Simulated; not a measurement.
# Sr2RuO4, LDA +U: a self-consistent calculation at fixed positions

Program: an electronic-structure code (development build), plane waves with its own PAW datasets. The cell is strained, with displaced atoms. It was generated, and needn't be a real material.

## Input

Lengths are in Å, energies in eV and positions fractional. Keys for the starting density, mixing and convergence are left out.

```yaml
crystal:
  lattice:
    - [0.012316, 3.788854, -0.083785]
    - [4.034624, 0.012316, 0.012213]
    - [2.003334, 2.038722, -6.487085]
  atoms:
    - { symbol: Sr, position: [0.137576, 0.182661, 0.698995] }
    - { symbol: Sr, position: [0.848038, 0.902029, 0.309659] }
    - { symbol: Ru, position: [0.526129, 0.475222, 0.986843] }
    - { symbol: O, position: [0.550513, 0.996227, 0.982851] }
    - { symbol: O, position: [0.973173, 0.514902, 0.995409] }
    - { symbol: O, position: [0.292971, 0.359562, 0.30329] }
    - { symbol: O, position: [0.651169, 0.646514, 0.689566] }
kpoints:
  mp_grid: { grid: [5, 5, 3], shift: [0.0, 0.5, 0.0] }
magnetization:
  spin_polarized: true
  magnetic_field: 247.65
scf:
  occupations: { method: gaussian, width: 0.0302 }
hamiltonian:
  pseudopotentials: { kind: paw }
  xc: lda
  hubbard:
    projectors: all-electron-ortho-atomic
    sites: [{ species: Ru, l: d, u_eff: 3.02 }]
basis:
  ecutwfc: 420
```

## Result

- Free energy: -14869.4308 eV per cell, -2124.2044 eV per atom (its zero depends on the PAW datasets)
- Energy extrapolated to zero smearing: -14869.4303 eV per cell
- Valence electrons: 60
- k-points at the start of the run: 38
- Spin: collinear
- Total spin moment of the cell: about 2.0 μB

Electrons near each atom are the smooth valence density's integral over a sphere (radii in Å: Sr 1.40, Ru 1.40, O 0.95). The spheres may overlap, only waves up to 11 Å⁻¹ are summed, and the values aren't ionic charges. The spin moments are the program's own, from other spheres that don't overlap.

| Atom | Electrons | Spin moment, μB |
|---|---|---|
| Sr 1 | 8.11 | 0.01 |
| Sr 2 | 8.08 | 0.00 |
| Ru 3 | 16.22 | 0.83 |
| O 4 | 5.68 | 0.14 |
| O 5 | 5.83 | 0.23 |
| O 6 | 5.60 | 0.05 |
| O 7 | 5.66 | 0.06 |

Eigenvalues of the Hubbard occupation matrices (spin up; spin down):

- Ru 3 4d: 0.42 0.45 0.98 0.98 0.98; 0.37 0.39 0.42 0.53 0.85

Long-wave Fourier components of the smooth valence density, as its integral over the cell times exp(-iG·r), in electrons:

| h k l | d, Å | Re | Im |
|---|---|---|---|
| 0 0 1 | 6.447 | 15.8 | 1.98 |
| 0 1 0 | 3.857 | -10.2 | -3.10 |
| 0 1 1 | 3.843 | -10.5 | -3.44 |
| 1 0 1 | 3.676 | -11.8 | 1.66 |
| 1 0 0 | 3.591 | -7.89 | 3.71 |
| 0 0 2 | 3.223 | 4.19 | 3.04 |
| 0 1 -1 | 2.951 | -9.03 | 1.15 |
| 0 1 2 | 2.932 | -8.55 | 1.32 |
| 1 0 2 | 2.904 | -10.1 | 3.30 |
| 1 0 -1 | 2.781 | -7.79 | 5.25 |
| 1 1 1 | 2.770 | 16.9 | 0.49 |
| 1 -1 0 | 2.752 | 16.3 | 1.70 |
| 1 1 2 | 2.571 | -5.28 | 1.60 |
| 1 -1 1 | 2.564 | -3.19 | -3.04 |

This state isn't known to be the ground state.
